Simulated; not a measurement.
# O4Zr2, PBE: a self-consistent calculation at fixed positions

Program: an electronic-structure code (development build), plane waves with its own PAW datasets. The cell is strained, with displaced atoms. It was generated, and needn't be a real material.

## Input

Lengths are in Å, energies in eV and positions fractional. Keys for the starting density, mixing and convergence are left out.

```yaml
crystal:
  lattice:
    - [3.70345798, -0.00471617, -0.0827297]
    - [-0.00471617, 3.42910424, 0.02396509]
    - [-0.11935818, 0.0345756, 5.17579079]
  atoms:
    - { symbol: O, position: [3.907e-05, 0.48358344, 0.05423958] }
    - { symbol: O, position: [0.02492121, 0.500243, 0.53298701] }
    - { symbol: O, position: [0.47964481, 0.99251804, 0.45346616] }
    - { symbol: O, position: [0.51773592, 0.02716338, 0.95921963] }
    - { symbol: Zr, position: [0.02524908, 0.98342521, 0.01813837] }
    - { symbol: Zr, position: [0.49551742, 0.48689042, 0.48671044] }
kpoints:
  mp_grid: { grid: [5, 5, 4], shift: [0.5, 0.0, 0.0] }
magnetization:
  spin_polarized: false
scf:
  occupations: { method: fermi_dirac }
  lower_state_search: "off"
hamiltonian:
  pseudopotentials: { kind: paw }
  xc: pbe
basis:
  ecutwfc: 420
```

## Result

- Free energy: -10635.7576 eV per cell, -1772.6263 eV per atom (its zero depends on the PAW datasets)
- Energy extrapolated to zero smearing: -10635.7576 eV per cell
- Valence electrons: 48
- k-points at the start of the run: 51
- Spin: not polarised

Electrons near each atom are the smooth valence density's integral over a sphere (radii in Å: O 0.95, Zr 1.40). The spheres may overlap, only waves up to 11 Å⁻¹ are summed, and the values aren't ionic charges.

| Atom | Electrons |
|---|---|
| O 1 | 6.19 |
| O 2 | 5.96 |
| O 3 | 6.20 |
| O 4 | 5.91 |
| Zr 5 | 12.17 |
| Zr 6 | 12.36 |

Long-wave Fourier components of the smooth valence density, as its integral over the cell times exp(-iG·r), in electrons:

| h k l | d, Å | Re | Im |
|---|---|---|---|
| 0 0 1 | 5.171 | -0.19 | -2.66 |
| 1 0 0 | 3.701 | -0.09 | -2.26 |
| 0 1 0 | 3.429 | -0.08 | -0.96 |
| 1 0 -1 | 3.076 | 12.2 | 1.60 |
| 1 0 1 | 2.947 | 11.2 | 0.36 |
| 0 1 1 | 2.876 | 11.5 | -0.09 |
| 0 1 -1 | 2.840 | 11.1 | -0.53 |
| 0 0 2 | 2.586 | 24.2 | -0.27 |
| 1 -1 0 | 2.518 | -6.71 | -1.02 |
| 1 1 0 | 2.512 | -6.37 | 0.90 |
| 1 -1 -1 | 2.301 | 0.09 | -0.80 |
| 1 1 -1 | 2.279 | 0.82 | 0.15 |
| 1 1 1 | 2.242 | -0.50 | -0.15 |
| 1 -1 1 | 2.228 | -0.24 | -1.07 |

This state isn't known to be the ground state.
